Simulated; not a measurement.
# Br2Mg, HSE06 with spin-orbit coupling: a self-consistent calculation at fixed positions

Program: an electronic-structure code (development build), plane waves with its own PAW datasets. The cell is a known structure type with other elements put in, at an estimated volume. It was generated, and needn't be a real material.

## Input

Lengths are in Å, energies in eV and positions fractional. Keys for the starting density, mixing and convergence are left out.

```yaml
crystal:
  lattice:
    - [3.785016, 0.0, 0.0]
    - [-1.892508, 3.277921, 0.0]
    - [0.0, 0.0, 6.161436]
  atoms:
    - { symbol: Br, position: [0.3333, 0.6667, 0.23] }
    - { symbol: Br, position: [0.6667, 0.3333, 0.77] }
    - { symbol: Mg, position: [0.0, 0.0, 0.0] }
kpoints:
  mp_grid: { grid: [3, 3, 2], shift: [0, 0, 0] }
magnetization:
  noncollinear: true
  spin_orbit: true
scf:
  occupations: { method: cold, width: 0.2396 }
hamiltonian:
  pseudopotentials: { kind: paw_fr }
  xc: hse06
basis:
  ecutwfc: 420
```

## Result

The hybrid ran on the mesh above. Its free energy and density were then corrected to a 6×6×3 mesh, by adding the change that a PBE run showed between the two meshes.

- Free energy: -7497.4487 eV per cell, -2499.1496 eV per atom (its zero depends on the PAW datasets)
- Valence electrons: 24
- k-points at the start of the run: 8
- Spin: spinor wavefunctions, with every site's spin moment under 0.01 μB

Electrons near each atom are the smooth valence density's integral over a sphere (radii in Å: Br 1.40, Mg 1.40). The spheres may overlap, only waves up to 11 Å⁻¹ are summed, and the values aren't ionic charges.

| Atom | Electrons |
|---|---|
| Br 1 | 6.20 |
| Br 2 | 6.20 |
| Mg 3 | 9.06 |

Long-wave Fourier components of the smooth valence density, as its integral over the cell times exp(-iG·r), in electrons:

| h k l | d, Å | Re | Im |
|---|---|---|---|
| 0 0 1 | 6.161 | 10.3 | 0.00 |
| 0 1 0 | 3.278 | 3.94 | 0.00 |
| 1 0 0 | 3.278 | 3.94 | 0.00 |
| 1 -1 0 | 3.278 | 3.94 | 0.00 |
| 0 0 2 | 3.081 | 1.37 | 0.00 |
| 0 1 1 | 2.894 | 11.2 | 0.00 |
| 0 1 -1 | 2.894 | 1.94 | 0.00 |
| 1 0 1 | 2.894 | 1.94 | 0.00 |
| 1 0 -1 | 2.894 | 11.2 | 0.00 |
| 1 -1 1 | 2.894 | 11.2 | 0.00 |
| 1 -1 -1 | 2.894 | 1.94 | 0.00 |
| 0 1 2 | 2.245 | 8.06 | 0.00 |
| 0 1 -2 | 2.245 | 6.75 | 0.00 |
| 1 0 2 | 2.245 | 6.75 | 0.00 |

This state isn't known to be the ground state.
